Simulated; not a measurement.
# O8Zn2Ag4Ge2, PBE: a self-consistent calculation at fixed positions

Program: an electronic-structure code (development build), plane waves with its own PAW datasets. The cell is disordered. It was generated, and needn't be a real material.

## Input

Lengths are in Å, energies in eV and positions fractional. Keys for the starting density, mixing and convergence are left out.

```yaml
crystal:
  lattice:
    - [5.991992, -0.446727, 1.043489]
    - [-1.406121, 5.868359, 0.532777]
    - [0.056667, -0.180412, 6.513893]
  atoms:
    - { symbol: O, position: [0.91038, 0.352514, 0.96046] }
    - { symbol: O, position: [0.453757, 0.289898, 0.73795] }
    - { symbol: Zn, position: [0.082792, 0.651741, 0.331178] }
    - { symbol: Zn, position: [0.80388, 0.558076, 0.711959] }
    - { symbol: O, position: [0.696567, 0.479022, 0.341141] }
    - { symbol: O, position: [0.089142, 0.677841, 0.899084] }
    - { symbol: O, position: [0.31218, 0.935385, 0.574102] }
    - { symbol: O, position: [0.000649, 0.913527, 0.54388] }
    - { symbol: Ag, position: [0.729528, 0.138557, 0.532183] }
    - { symbol: Ag, position: [0.013196, 0.046517, 0.150208] }
    - { symbol: Ge, position: [0.418127, 0.964644, 0.932055] }
    - { symbol: Ge, position: [0.546715, 0.777372, 0.310776] }
    - { symbol: O, position: [0.778492, 0.61005, 0.057132] }
    - { symbol: O, position: [0.919625, 0.073179, 0.810871] }
    - { symbol: Ag, position: [0.371759, 0.501743, 0.016921] }
    - { symbol: Ag, position: [0.256895, 0.303246, 0.460262] }
kpoints:
  mp_grid: { grid: [3, 3, 3], shift: [0.5, 0.0, 0.0] }
magnetization:
  spin_polarized: false
scf:
  occupations: { method: gaussian, width: 0.1464 }
  lower_state_search: "off"
hamiltonian:
  pseudopotentials: { kind: paw }
  xc: pbe
basis:
  ecutwfc: 420
```

## Result

- Free energy: -50104.4000 eV per cell, -3131.5250 eV per atom (its zero depends on the PAW datasets)
- Energy extrapolated to zero smearing: -50104.3492 eV per cell
- Valence electrons: 176
- k-points at the start of the run: 14
- Spin: not polarised

Electrons near each atom are the smooth valence density's integral over a sphere (radii in Å: O 0.95, Zn 1.40, Ag 1.40, Ge 1.40). The spheres may overlap, only waves up to 11 Å⁻¹ are summed, and the values aren't ionic charges.

| Atom | Electrons |
|---|---|
| O 1 | 5.31 |
| O 2 | 5.49 |
| Zn 3 | 11.10 |
| Zn 4 | 11.03 |
| O 5 | 5.41 |
| O 6 | 5.36 |
| O 7 | 5.36 |
| O 8 | 5.39 |
| Ag 9 | 17.96 |
| Ag 10 | 17.92 |
| Ge 11 | 12.52 |
| Ge 12 | 12.63 |
| O 13 | 5.35 |
| O 14 | 5.31 |
| Ag 15 | 17.96 |
| Ag 16 | 17.91 |

Long-wave Fourier components of the smooth valence density, as the integral over the cell of the density times exp(-iG·r), in electrons:

| h k l | d, Å | Re | Im |
|---|---|---|---|
| 0 0 1 | 6.364 | -4.02 | -8.98 |
| 0 1 0 | 5.768 | 0.55 | -5.60 |
| 1 0 0 | 5.721 | 4.00 | -4.80 |
| 1 -1 0 | 4.856 | 10.4 | 4.65 |
| 1 0 1 | 4.775 | -9.64 | -15.8 |
| 0 1 1 | 4.548 | 2.89 | 16.9 |
| 0 1 -1 | 4.044 | -21.5 | 12.6 |
| 1 -1 1 | 4.012 | 23.6 | -13.6 |
| 1 0 -1 | 3.874 | 7.95 | -4.49 |
| 1 -1 -1 | 3.724 | -13.2 | 20.1 |
| 1 1 0 | 3.562 | 7.74 | 1.69 |
| 1 1 1 | 3.416 | 5.63 | -18.4 |
| 0 0 2 | 3.182 | 24.9 | 7.68 |
| 1 0 2 | 3.063 | 2.04 | -29.7 |

This state isn't known to be the ground state.
